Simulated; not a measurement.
# C8Ho4I4, PBE: a self-consistent calculation at fixed positions

Program: an electronic-structure code (development build), plane waves with its own PAW datasets. The cell is a known structure type with other elements put in, then strained and with its atoms displaced. It was generated, and needn't be a real material.

## Input

Lengths are in Å, energies in eV and positions fractional. Keys for the starting density, mixing and convergence are left out.

```yaml
crystal:
  lattice:
    - [6.255498, 0.00371, -0.023844]
    - [0.002143, 3.584998, 0.05417]
    - [-0.046544, 0.183067, 12.253867]
  atoms:
    - { symbol: C, position: [0.157239, 0.236852, 0.759425] }
    - { symbol: C, position: [0.347993, 0.752341, 0.25675] }
    - { symbol: C, position: [0.649966, 0.243723, 0.747013] }
    - { symbol: C, position: [0.834682, 0.77278, 0.247476] }
    - { symbol: C, position: [0.754637, 0.276817, 0.003649] }
    - { symbol: C, position: [0.743296, 0.753704, 0.49516] }
    - { symbol: C, position: [0.255132, 0.254672, 0.495029] }
    - { symbol: C, position: [0.25617, 0.735031, 0.998044] }
    - { symbol: Ho, position: [0.074573, 0.256212, 0.146082] }
    - { symbol: Ho, position: [0.421602, 0.736249, 0.651582] }
    - { symbol: Ho, position: [0.58542, 0.246307, 0.342925] }
    - { symbol: Ho, position: [0.920079, 0.753128, 0.853819] }
    - { symbol: I, position: [0.426164, 0.247413, 0.898461] }
    - { symbol: I, position: [0.080697, 0.760438, 0.399893] }
    - { symbol: I, position: [0.924205, 0.251875, 0.603717] }
    - { symbol: I, position: [0.576362, 0.764915, 0.099535] }
kpoints:
  mp_grid: { grid: [3, 5, 2], shift: [0.0, 0.5, 0.0] }
magnetization:
  spin_polarized: false
scf:
  occupations: { method: fermi_dirac }
  lower_state_search: "off"
hamiltonian:
  pseudopotentials: { kind: paw }
  xc: pbe
basis:
  ecutwfc: 420
```

## Result

- Free energy: -77303.1138 eV per cell, -4831.4446 eV per atom (its zero depends on the PAW datasets)
- Energy extrapolated to zero smearing: -77301.8452 eV per cell
- Valence electrons: 184
- k-points at the start of the run: 16
- Spin: not polarised

Electrons near each atom are the smooth valence density's integral over a sphere (radii in Å: C 1.06, Ho 1.40, I 1.40). The spheres may overlap, only waves up to 11 Å⁻¹ are summed, and the values aren't ionic charges.

| Atom | Electrons |
|---|---|
| C 1 | 3.49 |
| C 2 | 3.48 |
| C 3 | 3.50 |
| C 4 | 3.49 |
| C 5 | 3.48 |
| C 6 | 3.41 |
| C 7 | 3.44 |
| C 8 | 3.48 |
| Ho 9 | 18.89 |
| Ho 10 | 18.90 |
| Ho 11 | 18.93 |
| Ho 12 | 18.90 |
| I 13 | 15.08 |
| I 14 | 15.05 |
| I 15 | 15.02 |
| I 16 | 15.08 |

Long-wave Fourier components of the smooth valence density, as its integral over the cell times exp(-iG·r), in electrons:

| h k l | d, Å | Re | Im |
|---|---|---|---|
| 0 0 1 | 12.249 | 1.92 | -0.21 |
| 1 0 0 | 6.255 | -0.43 | 1.17 |
| 0 0 2 | 6.125 | -6.07 | 0.30 |
| 1 0 -1 | 5.588 | -4.01 | 0.66 |
| 1 0 1 | 5.554 | -1.46 | 0.79 |
| 1 0 -2 | 4.393 | 8.96 | -1.11 |
| 1 0 2 | 4.360 | -4.28 | -1.17 |
| 0 0 3 | 4.083 | 1.99 | 0.54 |
| 0 1 0 | 3.584 | 0.65 | -0.14 |
| 0 1 1 | 3.468 | -10.5 | -2.38 |
| 1 0 -3 | 3.431 | -34.6 | 2.33 |
| 0 1 -1 | 3.412 | 10.9 | 1.10 |
| 1 0 3 | 3.407 | -38.6 | -0.72 |
| 0 1 2 | 3.135 | -1.72 | 3.85 |

This state isn't known to be the ground state.
